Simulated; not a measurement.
# Na2Cr2As2, r2SCAN: a self-consistent calculation at fixed positions

Program: an electronic-structure code (development build), plane waves with its own PAW datasets. The cell is a known structure type with other elements put in, at an estimated volume. It was generated, and needn't be a real material.

## Input

Lengths are in Å, energies in eV and positions fractional. Keys for the starting density, mixing and convergence are left out.

```yaml
crystal:
  lattice:
    - [3.869821, 0.0, 0.0]
    - [-1.93491, 3.351366, 0.0]
    - [0.0, 0.0, 9.064701]
  atoms:
    - { symbol: Na, position: [0.0, 0.0, 0.0] }
    - { symbol: Na, position: [0.0, 0.0, 0.5] }
    - { symbol: Cr, position: [0.3333, 0.6667, 0.75] }
    - { symbol: Cr, position: [0.6666, 0.3333, 0.25] }
    - { symbol: As, position: [0.3333, 0.6667, 0.25] }
    - { symbol: As, position: [0.6666, 0.3333, 0.75] }
kpoints:
  mp_grid: { grid: [5, 5, 2], shift: [0.0, 0.0, 0.0] }
magnetization:
  spin_polarized: false
scf:
  occupations: { method: fermi_dirac }
  lower_state_search: "off"
hamiltonian:
  pseudopotentials: { kind: paw }
  xc: r2scan
basis:
  ecutwfc: 500
```

## Result

- Free energy: -19468.3521 eV per cell, -3244.7254 eV per atom (its zero depends on the PAW datasets)
- Energy extrapolated to zero smearing: -19468.1519 eV per cell
- Valence electrons: 76
- k-points at the start of the run: 18
- Spin: not polarised

Electrons near each atom are the smooth valence density's integral over a sphere (radii in Å: Na 1.40, Cr 1.40, As 1.40). The spheres may overlap, only waves up to 11 Å⁻¹ are summed, and the values aren't ionic charges.

| Atom | Electrons |
|---|---|
| Na 1 | 8.32 |
| Na 2 | 8.32 |
| Cr 3 | 13.73 |
| Cr 4 | 13.73 |
| As 5 | 14.64 |
| As 6 | 14.64 |

Long-wave Fourier components of the smooth valence density, as its integral over the cell times exp(-iG·r), in electrons:

| h k l | d, Å | Re | Im |
|---|---|---|---|
| 0 0 2 | 4.532 | -32.6 | 0.00 |
| 0 1 0 | 3.351 | -7.02 | 0.00 |
| 1 0 0 | 3.351 | -7.03 | -0.01 |
| 1 -1 0 | 3.351 | -7.03 | -0.01 |
| 0 1 1 | 3.143 | 1.27 | 0.00 |
| 0 1 -1 | 3.143 | -1.27 | 0.00 |
| 1 0 1 | 3.143 | -1.27 | 0.00 |
| 1 0 -1 | 3.143 | 1.27 | 0.00 |
| 1 -1 1 | 3.143 | 1.27 | 0.00 |
| 1 -1 -1 | 3.143 | -1.27 | 0.00 |
| 0 1 2 | 2.695 | 30.8 | 0.00 |
| 0 1 -2 | 2.695 | 30.8 | 0.00 |
| 1 0 2 | 2.695 | 30.8 | 0.01 |
| 1 0 -2 | 2.695 | 30.8 | 0.01 |

This state isn't known to be the ground state.
